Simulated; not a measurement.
# IrMn3N, r2SCAN +U with spin-orbit coupling: a self-consistent calculation at fixed positions

Program: an electronic-structure code (development build), plane waves with its own PAW datasets. The cell matches entry 1009040 of the Crystallography Open Database, at 0.999 times its volume per atom.

## Input

Lengths are in Å, energies in eV and positions fractional. Keys for the starting density, mixing and convergence are left out.

```yaml
crystal:
  lattice:
    - [3.911179, 0.0, 0.0]
    - [0.0, 3.911179, 0.0]
    - [0.0, 0.0, 3.911179]
  atoms:
    - { symbol: Ir, position: [0.0, 0.0, 0.0], spin: 1, spin_axis: [0.0, 0.0, 1.0] }
    - { symbol: Mn, position: [0.0, 0.5, 0.5], spin: 4.5, spin_axis: [0.0, 0.0, 1.0] }
    - { symbol: Mn, position: [0.5, 0.0, 0.5], spin: 4.5, spin_axis: [0.0, 0.0, 1.0] }
    - { symbol: Mn, position: [0.5, 0.5, 0.0], spin: 4.5, spin_axis: [0.0, 0.0, 1.0] }
    - { symbol: "N", position: [0.5, 0.5, 0.5] }
kpoints:
  mp_grid: { grid: [5, 5, 5], shift: [0.5, 0.5, 0.5] }
magnetization:
  noncollinear: true
  spin_orbit: true
scf:
  occupations: { method: fermi_dirac, width: 0.0107 }
hamiltonian:
  pseudopotentials: { kind: paw_fr }
  xc: r2scan
  hubbard:
    projectors: all-electron-ortho-atomic
    sites: [{ species: Ir, l: d, u_eff: 3.17 }]
basis:
  ecutwfc: 500
```

## Result

- Free energy: -24017.4891 eV per cell, -4803.4978 eV per atom (its zero depends on the PAW datasets)
- Energy extrapolated to zero smearing: -24017.4884 eV per cell
- Valence electrons: 67
- k-points at the start of the run: 18
- Spin: spinor wavefunctions
- Total spin moment of the cell: about (0.0, 0.0, 3.9) μB

Electrons near each atom are the smooth valence density's integral over a sphere (radii in Å: Ir 1.40, Mn 1.40, N 1.02). The spheres may overlap, only waves up to 11 Å⁻¹ are summed, and the values aren't ionic charges. The spin moments are the program's own, under a smooth weight round each atom that overlaps its neighbours', so an atom can show some of a neighbour's spin and they needn't add up to the total.

| Atom | Electrons | Spin moment (x, y, z), μB |
|---|---|---|
| Ir 1 | 16.12 | 0.00, 0.00, 0.30 |
| Mn 2 | 14.88 | 0.00, 0.00, 3.31 |
| Mn 3 | 14.88 | 0.00, 0.00, 3.31 |
| Mn 4 | 14.87 | 0.00, 0.00, -3.31 |
| N 5 | 5.26 | 0.00, 0.00, 0.29 |

Eigenvalues of the Hubbard occupation matrices (spin and orbital together):

- Ir 1 5d: 0.66 0.76 0.81 0.84 0.85 0.85 0.90 0.91 0.91 0.93

Long-wave Fourier components of the smooth valence density, as its integral over the cell times exp(-iG·r), in electrons:

| h k l | d, Å | Re | Im |
|---|---|---|---|
| 0 0 1 | 3.911 | -3.40 | 0.00 |
| 0 1 0 | 3.911 | -3.37 | 0.00 |
| 1 0 0 | 3.911 | -3.37 | 0.00 |
| 0 1 1 | 2.766 | 2.54 | 0.00 |
| 0 1 -1 | 2.766 | 2.54 | 0.00 |
| 1 0 1 | 2.766 | 2.54 | 0.00 |
| 1 0 -1 | 2.766 | 2.54 | 0.00 |
| 1 1 0 | 2.766 | 2.52 | 0.00 |
| 1 -1 0 | 2.766 | 2.52 | 0.00 |
| 1 1 1 | 2.258 | 29.6 | 0.00 |
| 1 1 -1 | 2.258 | 29.6 | 0.00 |
| 1 -1 1 | 2.258 | 29.6 | 0.00 |
| 1 -1 -1 | 2.258 | 29.6 | 0.00 |
| 0 0 2 | 1.956 | 29.4 | 0.00 |

This state isn't known to be the ground state.
